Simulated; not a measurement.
# Pd2InDy, r2SCAN: a self-consistent calculation at fixed positions

Program: an electronic-structure code (development build), plane waves with its own PAW datasets. The cell matches entry 1524285 of the Crystallography Open Database, at 1.039 times its volume per atom.

## Input

Lengths are in Å, energies in eV and positions fractional. Keys for the starting density, mixing and convergence are left out.

```yaml
crystal:
  lattice:
    - [0.0, 3.403436, 3.403436]
    - [3.403436, 0.0, 3.403436]
    - [3.403436, 3.403436, 0.0]
  atoms:
    - { symbol: Pd, position: [0.25, 0.25, 0.25] }
    - { symbol: Pd, position: [0.75, 0.75, 0.75] }
    - { symbol: In, position: [0.0, 0.0, 0.0] }
    - { symbol: Dy, position: [0.5, 0.5, 0.5] }
kpoints:
  mp_grid: { grid: [5, 5, 5], shift: [0.0, 0.0, 0.0] }
magnetization:
  spin_polarized: false
scf:
  occupations: { method: cold, width: 0.0142 }
hamiltonian:
  pseudopotentials: { kind: paw }
  xc: r2scan
basis:
  ecutwfc: 500
```

## Result

- Free energy: -30199.7397 eV per cell, -7549.9349 eV per atom (its zero depends on the PAW datasets)
- Energy extrapolated to zero smearing: -30199.7395 eV per cell
- Valence electrons: 69
- k-points at the start of the run: 63 (the crystal's symmetry wasn't imposed)
- Spin: not polarised

Electrons near each atom are the smooth valence density's integral over a sphere (radii in Å: Pd 1.40, In 1.40, Dy 1.40). The spheres may overlap, only waves up to 11 Å⁻¹ are summed, and the values aren't ionic charges.

| Atom | Electrons |
|---|---|
| Pd 1 | 17.29 |
| Pd 2 | 17.29 |
| In 3 | 11.50 |
| Dy 4 | 17.90 |

Long-wave Fourier components of the smooth valence density, as the integral over the cell of the density times exp(-iG·r), in electrons:

| h k l | d, Å | Re | Im |
|---|---|---|---|
| 0 1 0 | 3.930 | -5.59 | 0.00 |
| 1 0 0 | 3.930 | -5.59 | 0.00 |
| 1 1 1 | 3.930 | -5.60 | 0.00 |
| 0 0 1 | 3.930 | -5.59 | 0.00 |
| 1 1 0 | 3.403 | -3.55 | 0.00 |
| 0 1 1 | 3.403 | -3.55 | 0.00 |
| 1 0 1 | 3.403 | -3.55 | 0.00 |
| 0 1 -1 | 2.407 | 35.4 | 0.00 |
| 1 0 -1 | 2.407 | 35.4 | 0.00 |
| 1 2 1 | 2.407 | 35.4 | 0.00 |
| 1 -1 0 | 2.407 | 35.4 | 0.00 |
| 2 1 1 | 2.407 | 35.4 | 0.00 |
| 1 1 2 | 2.407 | 35.4 | 0.00 |
| 0 2 1 | 2.052 | -3.99 | 0.00 |

A later search on this cell and these settings reached a state 1.2 meV per atom lower, so the state above isn't the ground state. Spin polarisation was switched off, and a magnetic state may lie much lower.
